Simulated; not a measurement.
# Re2Ga2Si2, r2SCAN with spin-orbit coupling: a self-consistent calculation at fixed positions

Program: an electronic-structure code (development build), plane waves with its own PAW datasets. The cell is strained, with displaced atoms. It was generated, and needn't be a real material.

## Input

Lengths are in Å, energies in eV and positions fractional. Keys for the starting density, mixing and convergence are left out.

```yaml
crystal:
  lattice:
    - [3.232564, 0.033507, 0.04093]
    - [0.033507, 3.154758, -0.038875]
    - [0.103203, -0.098021, 8.190915]
  atoms:
    - { symbol: Re, position: [0.709169, 0.73136, 0.73227], spin: 2, spin_axis: [0.0126, -0.01197, 0.99985] }
    - { symbol: Re, position: [0.204283, 0.251493, 0.283863], spin: 2, spin_axis: [0.0126, -0.01197, 0.99985] }
    - { symbol: Ga, position: [0.265658, 0.282161, 0.911082] }
    - { symbol: Ga, position: [0.722638, 0.684855, 0.080534] }
    - { symbol: Si, position: [0.713559, 0.744657, 0.417188] }
    - { symbol: Si, position: [0.277005, 0.248521, 0.59426] }
kpoints:
  mp_grid: { grid: [6, 6, 3], shift: [0.0, 0.5, 0.5] }
magnetization:
  noncollinear: true
  spin_orbit: true
scf:
  occupations: { method: fermi_dirac }
hamiltonian:
  pseudopotentials: { kind: paw_fr }
  xc: r2scan
basis:
  ecutwfc: 500
```

## Result

- Free energy: -30567.0979 eV per cell, -5094.5163 eV per atom (its zero depends on the PAW datasets)
- Energy extrapolated to zero smearing: -30567.0964 eV per cell
- Valence electrons: 64
- k-points at the start of the run: 108
- Spin: spinor wavefunctions, with every site's spin moment under 0.01 μB

Electrons near each atom are the smooth valence density's integral over a sphere (radii in Å: Re 1.40, Ga 1.40, Si 1.40). The spheres may overlap, only waves up to 11 Å⁻¹ are summed, and the values aren't ionic charges.

| Atom | Electrons |
|---|---|
| Re 1 | 13.99 |
| Re 2 | 13.87 |
| Ga 3 | 12.51 |
| Ga 4 | 12.33 |
| Si 5 | 4.01 |
| Si 6 | 4.05 |

Long-wave Fourier components of the smooth valence density, as its integral over the cell times exp(-iG·r), in electrons:

| h k l | d, Å | Re | Im |
|---|---|---|---|
| 0 0 1 | 8.187 | 10.9 | 0.98 |
| 0 0 2 | 4.093 | -8.28 | 2.49 |
| 1 0 0 | 3.231 | -2.86 | -0.04 |
| 0 1 0 | 3.154 | -6.80 | -0.63 |
| 1 0 1 | 3.032 | -7.62 | -3.29 |
| 1 0 -1 | 2.980 | 3.42 | 5.05 |
| 0 1 -1 | 2.967 | 1.74 | 0.61 |
| 0 1 1 | 2.919 | -10.6 | 0.45 |
| 0 0 3 | 2.729 | 6.65 | -1.13 |
| 1 0 2 | 2.568 | 16.2 | 1.97 |
| 0 1 -2 | 2.529 | -18.5 | -1.29 |
| 1 0 -2 | 2.505 | -18.5 | -1.33 |
| 0 1 2 | 2.469 | 15.0 | 1.53 |
| 1 1 0 | 2.281 | -25.1 | -5.63 |

This state isn't known to be the ground state.
